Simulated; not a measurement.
# F4S4Sn4, a composed functional: a self-consistent calculation at fixed positions

Program: an electronic-structure code (development build), plane waves with its own PAW datasets. The cell is a known structure type with other elements put in, at an estimated volume. It was generated, and needn't be a real material.

## Input

Lengths are in Å, energies in eV and positions fractional. Keys for the starting density, mixing and convergence are left out.

```yaml
crystal:
  lattice:
    - [5.879728, 0.0, 0.0]
    - [0.0, 4.189522, 0.0]
    - [0.0, 0.0, 9.728522]
  atoms:
    - { symbol: F, position: [0.4027, 0.25, 0.5195] }
    - { symbol: F, position: [0.0973, 0.75, 0.0195] }
    - { symbol: F, position: [0.9027, 0.25, 0.9805] }
    - { symbol: F, position: [0.5973, 0.75, 0.4805] }
    - { symbol: S, position: [0.3947, 0.25, 0.8638] }
    - { symbol: S, position: [0.1053, 0.75, 0.3638] }
    - { symbol: S, position: [0.8947, 0.25, 0.6362] }
    - { symbol: S, position: [0.6053, 0.75, 0.1362] }
    - { symbol: Sn, position: [0.2122, 0.25, 0.0861] }
    - { symbol: Sn, position: [0.2878, 0.75, 0.5861] }
    - { symbol: Sn, position: [0.7122, 0.25, 0.4139] }
    - { symbol: Sn, position: [0.7878, 0.75, 0.9139] }
kpoints:
  mp_grid: { grid: [3, 4, 2], shift: [0.5, 0.5, 0.5] }
magnetization:
  spin_polarized: false
scf:
  occupations: { method: fermi_dirac }
  lower_state_search: "off"
hamiltonian:
  pseudopotentials: { kind: paw }
  xc: { exchange: slater, correlation: lyp }
basis:
  ecutwfc: 420
```

## Result

- Free energy: -29833.2945 eV per cell, -2486.1079 eV per atom (its zero depends on the PAW datasets)
- Energy extrapolated to zero smearing: -29833.1424 eV per cell
- Valence electrons: 108
- k-points at the start of the run: 4
- Spin: not polarised

Electrons near each atom are the smooth valence density's integral over a sphere (radii in Å: F 0.96, S 1.32, Sn 1.40). The spheres may overlap, only waves up to 11 Å⁻¹ are summed, and the values aren't ionic charges.

| Atom | Electrons |
|---|---|
| F 1 | 6.70 |
| F 2 | 6.70 |
| F 3 | 6.70 |
| F 4 | 6.70 |
| S 5 | 5.10 |
| S 6 | 5.10 |
| S 7 | 5.10 |
| S 8 | 5.10 |
| Sn 9 | 12.18 |
| Sn 10 | 12.18 |
| Sn 11 | 12.18 |
| Sn 12 | 12.18 |

Long-wave Fourier components of the smooth valence density, as its integral over the cell times exp(-iG·r), in electrons:

| h k l | d, Å | Re | Im |
|---|---|---|---|
| 1 0 1 | 5.032 | 20.2 | 0.00 |
| 1 0 -1 | 5.032 | 20.2 | 0.00 |
| 0 0 2 | 4.864 | 42.5 | 0.00 |
| 0 1 1 | 3.848 | -6.10 | 0.00 |
| 0 1 -1 | 3.848 | 6.10 | 0.00 |
| 1 0 2 | 3.748 | -27.2 | 0.00 |
| 1 0 -2 | 3.748 | 27.2 | 0.00 |
| 1 1 1 | 3.220 | -20.4 | 0.00 |
| 1 1 -1 | 3.220 | -20.4 | 0.00 |
| 1 -1 1 | 3.220 | 20.4 | 0.00 |
| 1 -1 -1 | 3.220 | 20.4 | 0.00 |
| 2 0 0 | 2.940 | -18.8 | 0.00 |
| 1 0 3 | 2.840 | 21.7 | 0.00 |
| 1 0 -3 | 2.840 | 21.7 | 0.00 |

This state isn't known to be the ground state.
